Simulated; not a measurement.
# Mn3O8Ca2Pd9La3, PBE: a self-consistent calculation at fixed positions

Program: an electronic-structure code (development build), plane waves with its own PAW datasets. The cell is a stack of two films. It was generated, and needn't be a real material.

## Input

Lengths are in Å, energies in eV and positions fractional. Keys for the starting density, mixing and convergence are left out.

```yaml
crystal:
  lattice:
    - [5.94387, 0.00044, -0.000501]
    - [-0.000341, -4.606549, -0.000319]
    - [-0.001257, 0.001031, 14.91393]
  atoms:
    - { symbol: Mn, position: [0.673162, 0.526252, 0.126269] }
    - { symbol: Mn, position: [0.170252, 0.53363, 0.116454] }
    - { symbol: O, position: [0.939872, 0.638334, 0.195009] }
    - { symbol: O, position: [0.934515, 0.40695, 0.044673] }
    - { symbol: Ca, position: [0.920538, 0.012284, 0.290519] }
    - { symbol: Ca, position: [0.404928, 0.400275, 0.329177] }
    - { symbol: Mn, position: [0.417368, 0.016367, 0.125262] }
    - { symbol: O, position: [0.649429, 0.194219, 0.200956] }
    - { symbol: O, position: [0.636987, 0.823215, 0.053793] }
    - { symbol: O, position: [0.206435, 0.831357, 0.045778] }
    - { symbol: O, position: [0.201396, 0.208625, 0.193525] }
    - { symbol: O, position: [0.420736, 0.686395, 0.194871] }
    - { symbol: O, position: [0.406865, 0.341535, 0.054368] }
    - { symbol: Pd, position: [0.900235, 0.771894, 0.456428] }
    - { symbol: Pd, position: [0.412067, 0.741559, 0.63979] }
    - { symbol: Pd, position: [0.897728, 0.745914, 0.834327] }
    - { symbol: Pd, position: [0.432984, 0.760241, 0.458629] }
    - { symbol: Pd, position: [0.902368, 0.775408, 0.642308] }
    - { symbol: Pd, position: [0.408419, 0.763467, 0.831096] }
    - { symbol: Pd, position: [0.661746, 0.245838, 0.548213] }
    - { symbol: Pd, position: [0.160028, 0.257994, 0.745199] }
    - { symbol: Pd, position: [0.65222, 0.249063, 0.932832] }
    - { symbol: La, position: [0.146814, 0.250067, 0.551986] }
    - { symbol: La, position: [0.666529, 0.268995, 0.73764] }
    - { symbol: La, position: [0.162641, 0.246674, 0.923775] }
kpoints:
  mp_grid: { grid: [3, 4, 2], shift: [0.0, 0.0, 0.0] }
magnetization:
  spin_polarized: false
scf:
  occupations: { method: cold, width: 0.1827 }
  lower_state_search: "off"
hamiltonian:
  pseudopotentials: { kind: paw }
  xc: pbe
basis:
  ecutwfc: 420
```

## Result

- Free energy: -101383.3063 eV per cell, -4055.3323 eV per atom (its zero depends on the PAW datasets)
- Energy extrapolated to zero smearing: -101383.2961 eV per cell
- Valence electrons: 308
- k-points at the start of the run: 14
- Spin: not polarised

Electrons near each atom are the smooth valence density's integral over a sphere (radii in Å: Mn 1.40, O 0.95, Ca 1.40, Pd 1.40, La 1.40). The spheres may overlap, only waves up to 11 Å⁻¹ are summed, and the values aren't ionic charges.

| Atom | Electrons |
|---|---|
| Mn 1 | 15.72 |
| Mn 2 | 16.38 |
| O 3 | 5.65 |
| O 4 | 5.64 |
| Ca 5 | 8.58 |
| Ca 6 | 8.50 |
| Mn 7 | 16.25 |
| O 8 | 5.68 |
| O 9 | 5.62 |
| O 10 | 5.68 |
| O 11 | 5.70 |
| O 12 | 5.72 |
| O 13 | 5.76 |
| Pd 14 | 17.21 |
| Pd 15 | 17.22 |
| Pd 16 | 17.19 |
| Pd 17 | 17.25 |
| Pd 18 | 17.24 |
| Pd 19 | 17.19 |
| Pd 20 | 17.22 |
| Pd 21 | 17.31 |
| Pd 22 | 17.13 |
| La 23 | 8.30 |
| La 24 | 8.35 |
| La 25 | 8.35 |

Long-wave Fourier components of the smooth valence density, as its integral over the cell times exp(-iG·r), in electrons:

| h k l | d, Å | Re | Im |
|---|---|---|---|
| 0 0 1 | 14.914 | 13.5 | 19.2 |
| 0 0 2 | 7.457 | 6.21 | -42.3 |
| 1 0 0 | 5.944 | -20.6 | 0.76 |
| 1 0 -1 | 5.522 | -2.83 | -20.3 |
| 1 0 1 | 5.521 | -11.3 | 0.36 |
| 0 0 3 | 4.971 | -48.2 | -18.6 |
| 1 0 -2 | 4.648 | -5.22 | 6.86 |
| 1 0 2 | 4.648 | -21.9 | 25.2 |
| 0 1 0 | 4.606 | -10.8 | 23.1 |
| 0 1 -1 | 4.402 | -8.25 | -32.4 |
| 0 1 1 | 4.401 | -20.3 | -15.0 |
| 0 1 -2 | 3.919 | 0.82 | -12.6 |
| 0 1 2 | 3.919 | -2.55 | 14.3 |
| 1 0 -3 | 3.814 | 34.5 | -1.71 |

This state isn't known to be the ground state.
